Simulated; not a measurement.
# Rb2Cl6Mo, HSE06: a self-consistent calculation at fixed positions

Program: an electronic-structure code (development build), plane waves with its own PAW datasets. The cell is a known structure type with other elements put in, at an estimated volume. It was generated, and needn't be a real material.

## Input

Lengths are in Å, energies in eV and positions fractional. Keys for the starting density, mixing and convergence are left out.

```yaml
crystal:
  lattice:
    - [0.0, 5.153744, 5.153744]
    - [5.153744, 0.0, 5.153744]
    - [5.153744, 5.153744, 0.0]
  atoms:
    - { symbol: Rb, position: [0.25, 0.25, 0.25] }
    - { symbol: Rb, position: [0.75, 0.75, 0.75] }
    - { symbol: Cl, position: [0.7698, 0.2302, 0.2302] }
    - { symbol: Cl, position: [0.2302, 0.7698, 0.2302] }
    - { symbol: Cl, position: [0.2302, 0.7698, 0.7698] }
    - { symbol: Cl, position: [0.7698, 0.2302, 0.7698] }
    - { symbol: Cl, position: [0.2302, 0.2302, 0.7698] }
    - { symbol: Cl, position: [0.7698, 0.7698, 0.2302] }
    - { symbol: Mo, position: [0.0, 0.0, 0.0] }
kpoints:
  mp_grid: { grid: [2, 2, 2], shift: [0, 0, 0] }
magnetization:
  spin_polarized: false
scf:
  occupations: { method: fermi_dirac }
hamiltonian:
  pseudopotentials: { kind: paw }
  xc: hse06
basis:
  ecutwfc: 420
```

## Result

The hybrid ran on the mesh above. Its free energy and density were then corrected to a 3×3×3 mesh, by adding the change that a PBE run showed between the two meshes.

- Free energy: -17990.6761 eV per cell, -1998.9640 eV per atom (its zero depends on the PAW datasets)
- Valence electrons: 74
- k-points at the start of the run: 3
- Spin: not polarised

Electrons near each atom are the smooth valence density's integral over a sphere (radii in Å: Rb 1.40, Cl 1.28, Mo 1.40). The spheres may overlap, only waves up to 11 Å⁻¹ are summed, and the values aren't ionic charges.

| Atom | Electrons |
|---|---|
| Rb 1 | 7.43 |
| Rb 2 | 7.43 |
| Cl 3 | 6.26 |
| Cl 4 | 6.26 |
| Cl 5 | 6.26 |
| Cl 6 | 6.26 |
| Cl 7 | 6.26 |
| Cl 8 | 6.26 |
| Mo 9 | 12.57 |

Long-wave Fourier components of the smooth valence density, as its integral over the cell times exp(-iG·r), in electrons:

| h k l | d, Å | Re | Im |
|---|---|---|---|
| 0 0 1 | 5.951 | 16.0 | 0.00 |
| 0 1 0 | 5.951 | 16.0 | 0.00 |
| 1 0 0 | 5.951 | 16.0 | 0.00 |
| 1 1 1 | 5.951 | 16.0 | 0.00 |
| 0 1 1 | 5.154 | 9.40 | 0.00 |
| 1 0 1 | 5.154 | 9.40 | 0.00 |
| 1 1 0 | 5.154 | 9.40 | 0.00 |
| 0 1 -1 | 3.644 | 10.9 | 0.00 |
| 1 0 -1 | 3.644 | 10.9 | 0.00 |
| 1 1 2 | 3.644 | 10.9 | 0.00 |
| 1 2 1 | 3.644 | 10.9 | 0.00 |
| 1 -1 0 | 3.644 | 10.9 | 0.00 |
| 2 1 1 | 3.644 | 10.9 | 0.00 |
| 0 1 2 | 3.108 | 6.90 | 0.00 |

This state isn't known to be the ground state.
